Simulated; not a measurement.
# NCe2, a composed functional: a self-consistent calculation at fixed positions

Program: an electronic-structure code (development build), plane waves with its own PAW datasets. The cell is a known structure type with other elements put in, then strained and with its atoms displaced. It was generated, and needn't be a real material.

## Input

Lengths are in Å, energies in eV and positions fractional. Keys for the starting density, mixing and convergence are left out.

```yaml
crystal:
  lattice:
    - [3.747231, -0.013383, 0.083446]
    - [-1.885205, 3.165301, 0.049845]
    - [-1.73567, 1.239243, 6.616214]
  atoms:
    - { symbol: "N", position: [0.018277, 0.979746, 0.998112] }
    - { symbol: Ce, position: [0.276377, 0.759016, 0.803844] }
    - { symbol: Ce, position: [0.712737, 0.258843, 0.204725] }
kpoints:
  mp_grid: { grid: [6, 6, 3], shift: [0.5, 0.5, 0.5] }
magnetization:
  spin_polarized: false
scf:
  occupations: { method: fermi_dirac }
  lower_state_search: standard
hamiltonian:
  pseudopotentials: { kind: paw }
  xc: { exchange: r2scan, correlation: pbesol }
basis:
  ecutwfc: 500
```

## Result

- Free energy: -13588.4556 eV per cell, -4529.4852 eV per atom (its zero depends on the PAW datasets)
- Energy extrapolated to zero smearing: -13588.3014 eV per cell
- Valence electrons: 29
- k-points at the start of the run: 54
- Spin: not polarised

Electrons near each atom are the smooth valence density's integral over a sphere (radii in Å: N 1.02, Ce 1.40). The spheres may overlap, only waves up to 11 Å⁻¹ are summed, and the values aren't ionic charges.

| Atom | Electrons |
|---|---|
| N 1 | 4.87 |
| Ce 2 | 9.39 |
| Ce 3 | 9.37 |

Long-wave Fourier components of the smooth valence density, as its integral over the cell times exp(-iG·r), in electrons:

| h k l | d, Å | Re | Im |
|---|---|---|---|
| 0 0 1 | 6.615 | 10.6 | -0.11 |
| 0 0 2 | 3.307 | -4.64 | 0.54 |
| 1 0 0 | 3.200 | 1.60 | -0.49 |
| 1 -1 -1 | 3.186 | 2.32 | -1.02 |
| 0 1 0 | 3.089 | 3.42 | 0.46 |
| 1 -1 0 | 3.082 | -5.73 | -1.72 |
| 0 1 1 | 3.057 | -5.27 | 1.25 |
| 1 0 -1 | 2.994 | -5.47 | -1.02 |
| 1 0 1 | 2.779 | 10.1 | -0.29 |
| 1 -1 -2 | 2.697 | 9.76 | 0.10 |
| 0 1 -1 | 2.597 | 9.55 | 0.17 |
| 0 1 2 | 2.540 | -0.91 | 0.90 |
| 1 -1 1 | 2.518 | -0.30 | -0.89 |
| 1 0 -2 | 2.417 | 0.41 | -0.61 |

This state isn't known to be the ground state.
